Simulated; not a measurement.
# O4Ag2K2Na4, r2SCAN: a self-consistent calculation at fixed positions

Program: an electronic-structure code (development build), plane waves with its own PAW datasets. The cell is a known structure type with other elements put in, then strained and with its atoms displaced. It was generated, and needn't be a real material.

## Input

Lengths are in Å, energies in eV and positions fractional. Keys for the starting density, mixing and convergence are left out.

```yaml
crystal:
  lattice:
    - [10.244178, 0.042994, -0.025071]
    - [0.022939, 5.483075, 0.023494]
    - [-0.009778, 0.017174, 4.011557]
  atoms:
    - { symbol: O, position: [0.138945, 0.750443, 0.02933] }
    - { symbol: O, position: [0.85271, 0.231243, 0.002983] }
    - { symbol: O, position: [0.649617, 0.748227, 0.462347] }
    - { symbol: O, position: [0.356208, 0.283299, 0.48714] }
    - { symbol: Ag, position: [0.000608, 0.99103, 0.967195] }
    - { symbol: Ag, position: [0.498361, 0.488065, 0.506062] }
    - { symbol: K, position: [0.999634, 0.515873, 0.488286] }
    - { symbol: K, position: [0.48885, 0.989903, 0.979797] }
    - { symbol: Na, position: [0.276061, 0.396288, 0.983868] }
    - { symbol: Na, position: [0.742843, 0.60719, 0.985227] }
    - { symbol: Na, position: [0.756687, 0.102596, 0.474974] }
    - { symbol: Na, position: [0.246841, 0.887305, 0.476463] }
kpoints:
  mp_grid: { grid: [2, 4, 5], shift: [0.0, 0.5, 0.5] }
magnetization:
  spin_polarized: false
scf:
  occupations: { method: gaussian, width: 0.1236 }
  lower_state_search: "off"
hamiltonian:
  pseudopotentials: { kind: paw }
  xc: r2scan
basis:
  ecutwfc: 500
```

## Result

- Free energy: -26523.8717 eV per cell, -2210.3226 eV per atom (its zero depends on the PAW datasets)
- Energy extrapolated to zero smearing: -26523.8717 eV per cell
- Valence electrons: 116
- k-points at the start of the run: 20
- Spin: not polarised

Electrons near each atom are the smooth valence density's integral over a sphere (radii in Å: O 0.95, Ag 1.40, K 1.40, Na 1.40). The spheres may overlap, only waves up to 11 Å⁻¹ are summed, and the values aren't ionic charges.

| Atom | Electrons |
|---|---|
| O 1 | 5.64 |
| O 2 | 5.61 |
| O 3 | 5.58 |
| O 4 | 5.70 |
| Ag 5 | 18.39 |
| Ag 6 | 18.46 |
| K 7 | 7.87 |
| K 8 | 7.86 |
| Na 9 | 8.43 |
| Na 10 | 8.37 |
| Na 11 | 8.42 |
| Na 12 | 8.34 |

Long-wave Fourier components of the smooth valence density, as its integral over the cell times exp(-iG·r), in electrons:

| h k l | d, Å | Re | Im |
|---|---|---|---|
| 1 0 0 | 10.244 | -0.98 | -0.33 |
| 0 1 0 | 5.483 | -0.68 | 1.59 |
| 2 0 0 | 5.122 | 10.1 | 3.32 |
| 1 1 0 | 4.851 | 21.2 | 4.46 |
| 1 -1 0 | 4.817 | 20.9 | -1.74 |
| 0 0 1 | 4.011 | -0.17 | 0.41 |
| 2 1 0 | 3.759 | 22.4 | -0.98 |
| 1 0 -1 | 3.741 | 27.1 | -1.32 |
| 1 0 1 | 3.729 | 27.4 | 1.28 |
| 2 -1 0 | 3.727 | -22.5 | -1.23 |
| 3 0 0 | 3.415 | 3.36 | -3.67 |
| 0 1 1 | 3.251 | 18.6 | 1.96 |
| 0 1 -1 | 3.224 | 15.5 | 0.60 |
| 2 0 -1 | 3.166 | 1.94 | -3.49 |

This state isn't known to be the ground state.
